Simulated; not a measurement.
# GaI3, a composed functional: a self-consistent calculation at fixed positions

Program: an electronic-structure code (development build), plane waves with its own PAW datasets. The system is an isolated atom, molecule or cluster in a periodic box.

## Input

Lengths are in Å, energies in eV and positions fractional. Keys for the starting density, mixing and convergence are left out.

```yaml
crystal:
  lattice:
    - [13.161227, 0.0, 0.0]
    - [0.0, 13.726525, 0.0]
    - [0.0, 0.0, 12.520201]
  atoms:
    - { symbol: Ga, position: [0.467364724, 0.468363809, 0.425234817] }
    - { symbol: I, position: [0.619451625, 0.364876286, 0.446756485] }
    - { symbol: I, position: [0.530212335, 0.635123714, 0.400032179] }
    - { symbol: I, position: [0.380548375, 0.469597622, 0.599967821] }
kpoints:
  mp_grid: { grid: [1, 1, 1], shift: [0.0, 0.0, 0.0] }
magnetization:
  spin_polarized: false
scf:
  occupations: { method: gaussian, width: 0.0105 }
  lower_state_search: "off"
hamiltonian:
  pseudopotentials: { kind: paw }
  xc:
    exchange: { pbe: { weight: 1.0, kappa: 0.579, mu: 0.2571 } }
    correlation: pbe
basis:
  ecutwfc: 420
```

## Result

- Free energy: -26408.9658 eV per cell, -6602.2414 eV per atom (its zero depends on the PAW datasets)
- Energy extrapolated to zero smearing: -26408.9658 eV per cell
- Valence electrons: 64
- k-points at the start of the run: 1
- Spin: not polarised

Electrons near each atom are the smooth valence density's integral over a sphere (radii in Å: Ga 1.40, I 1.40). The spheres may overlap, only waves up to 11 Å⁻¹ are summed, and the values aren't ionic charges.

| Atom | Electrons |
|---|---|
| Ga 1 | 12.09 |
| I 2 | 15.10 |
| I 3 | 15.10 |
| I 4 | 15.10 |

Long-wave Fourier components of the smooth valence density, as its integral over the cell times exp(-iG·r), in electrons:

| h k l | d, Å | Re | Im |
|---|---|---|---|
| 0 1 0 | 13.726 | -50.4 | -5.59 |
| 1 0 0 | 13.161 | -52.6 | 0.60 |
| 0 0 1 | 12.520 | -53.3 | -11.0 |
| 1 1 0 | 9.500 | 44.8 | 5.45 |
| 1 -1 0 | 9.500 | 38.0 | 2.29 |
| 0 1 1 | 9.250 | 45.8 | 12.1 |
| 0 1 -1 | 9.250 | 38.1 | 0.38 |
| 1 0 1 | 9.071 | 54.4 | 9.89 |
| 1 0 -1 | 9.071 | 33.1 | -13.2 |
| 1 1 1 | 7.568 | -50.8 | -14.3 |
| 1 1 -1 | 7.568 | -25.4 | 4.33 |
| 1 -1 1 | 7.568 | -35.1 | -4.39 |
| 1 -1 -1 | 7.568 | -26.4 | 4.91 |
| 0 2 0 | 6.863 | 21.0 | 10.1 |

This state isn't known to be the ground state.
